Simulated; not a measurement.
# GeMn3, r2SCANh: a self-consistent calculation at fixed positions

Program: an electronic-structure code (development build), plane waves with its own PAW datasets. The cell is strained, with displaced atoms. It was generated, and needn't be a real material.

## Input

Lengths are in Å, energies in eV and positions fractional. Keys for the starting density, mixing and convergence are left out.

```yaml
crystal:
  lattice:
    - [3.885702, -0.000344, -0.009007]
    - [-0.000344, 3.900239, -0.017151]
    - [-0.009007, -0.017151, 3.928437]
  atoms:
    - { symbol: Ge, position: [0.959912, 0.015365, 0.984181] }
    - { symbol: Mn, position: [0.023333, 0.508157, 0.52842] }
    - { symbol: Mn, position: [0.537732, 0.000402, 0.462362] }
    - { symbol: Mn, position: [0.504342, 0.483299, 0.031521] }
kpoints:
  mp_grid: { grid: [3, 3, 3], shift: [0, 0, 0] }
magnetization:
  spin_polarized: false
scf:
  occupations: { method: fermi_dirac }
hamiltonian:
  pseudopotentials: { kind: paw }
  xc: r2scanh
basis:
  ecutwfc: 500
```

## Result

The hybrid ran on the mesh above. Its free energy and density were then corrected to a 5×5×5 mesh, by adding the change that an r2SCAN run showed between the two meshes.

- Free energy: -16005.6569 eV per cell, -4001.4142 eV per atom (its zero depends on the PAW datasets)
- Valence electrons: 59
- k-points at the start of the run: 14
- Spin: not polarised

Electrons near each atom are the smooth valence density's integral over a sphere (radii in Å: Ge 1.40, Mn 1.40). The spheres may overlap, only waves up to 11 Å⁻¹ are summed, and the values aren't ionic charges.

| Atom | Electrons |
|---|---|
| Ge 1 | 13.11 |
| Mn 2 | 14.33 |
| Mn 3 | 14.47 |
| Mn 4 | 14.41 |

Long-wave Fourier components of the smooth valence density, as the integral over the cell of the density times exp(-iG·r), in electrons:

| h k l | d, Å | Re | Im |
|---|---|---|---|
| 0 0 1 | 3.928 | -0.72 | -1.95 |
| 0 1 0 | 3.900 | -0.90 | -1.75 |
| 1 0 0 | 3.886 | -1.10 | 4.16 |
| 0 1 -1 | 2.780 | -0.13 | -1.14 |
| 1 0 -1 | 2.769 | -1.68 | -5.16 |
| 1 0 1 | 2.756 | -0.35 | 8.55 |
| 0 1 1 | 2.756 | -0.56 | -3.63 |
| 1 -1 0 | 2.753 | -0.92 | 5.07 |
| 1 1 0 | 2.752 | -0.26 | 6.50 |
| 1 1 -1 | 2.264 | 31.8 | -1.27 |
| 1 -1 1 | 2.258 | 31.4 | -1.49 |
| 1 -1 -1 | 2.251 | 31.7 | -0.59 |
| 1 1 1 | 2.244 | 31.9 | -2.07 |
| 0 0 2 | 1.964 | 27.1 | -0.62 |

This state isn't known to be the ground state. Spin polarisation was switched off, and a magnetic state may lie much lower.
